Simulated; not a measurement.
# SnBaO3, BLYP: a self-consistent calculation at fixed positions

Program: an electronic-structure code (development build), plane waves with its own PAW datasets. The cell is disordered. It was generated, and needn't be a real material.

## Input

Lengths are in Å, energies in eV and positions fractional. Keys for the starting density, mixing and convergence are left out.

```yaml
crystal:
  lattice:
    - [3.602048, 0.364819, -0.52722]
    - [0.880936, 4.198986, 0.895675]
    - [0.053989, 0.889449, 5.245487]
  atoms:
    - { symbol: Sn, position: [0.804329, 0.952867, 0.577361] }
    - { symbol: Ba, position: [0.834733, 0.167249, 0.016784] }
    - { symbol: O, position: [0.415086, 0.766558, 0.941952] }
    - { symbol: O, position: [0.387279, 0.720714, 0.605863] }
    - { symbol: O, position: [0.662941, 0.56366, 0.311593] }
kpoints:
  mp_grid: { grid: [5, 5, 4], shift: [0.0, 0.0, 0.5] }
magnetization:
  spin_polarized: false
scf:
  occupations: { method: fermi_dirac, width: 0.0899 }
  lower_state_search: "off"
hamiltonian:
  pseudopotentials: { kind: paw }
  xc: blyp
basis:
  ecutwfc: 420
```

## Result

- Free energy: -13710.8156 eV per cell, -2742.1631 eV per atom (its zero depends on the PAW datasets)
- Energy extrapolated to zero smearing: -13710.8128 eV per cell
- Valence electrons: 42
- k-points at the start of the run: 50
- Spin: not polarised

Electrons near each atom are the smooth valence density's integral over a sphere (radii in Å: Sn 1.40, Ba 1.40, O 0.95). The spheres may overlap, only waves up to 11 Å⁻¹ are summed, and the values aren't ionic charges.

| Atom | Electrons |
|---|---|
| Sn 1 | 12.55 |
| Ba 2 | 7.60 |
| O 3 | 5.55 |
| O 4 | 5.70 |
| O 5 | 5.49 |

Long-wave Fourier components of the smooth valence density, as the integral over the cell of the density times exp(-iG·r), in electrons:

| h k l | d, Å | Re | Im |
|---|---|---|---|
| 0 0 1 | 4.817 | -4.72 | 4.63 |
| 0 1 1 | 3.889 | -7.50 | 1.31 |
| 0 1 0 | 3.853 | 6.71 | 10.4 |
| 1 0 0 | 3.430 | -5.06 | 10.8 |
| 1 0 -1 | 3.168 | -3.52 | -4.77 |
| 1 1 0 | 3.126 | 10.4 | -3.13 |
| 1 1 1 | 2.778 | -2.97 | -4.69 |
| 0 1 2 | 2.573 | 9.06 | -5.54 |
| 0 1 -1 | 2.542 | 1.14 | -9.95 |
| 1 0 1 | 2.527 | 1.68 | -5.14 |
| 1 1 -1 | 2.490 | 4.85 | -7.84 |
| 0 0 2 | 2.409 | 6.76 | -4.29 |
| 1 -1 -1 | 2.406 | 1.24 | 0.78 |
| 1 0 -2 | 2.234 | -1.61 | 3.05 |

This state isn't known to be the ground state.
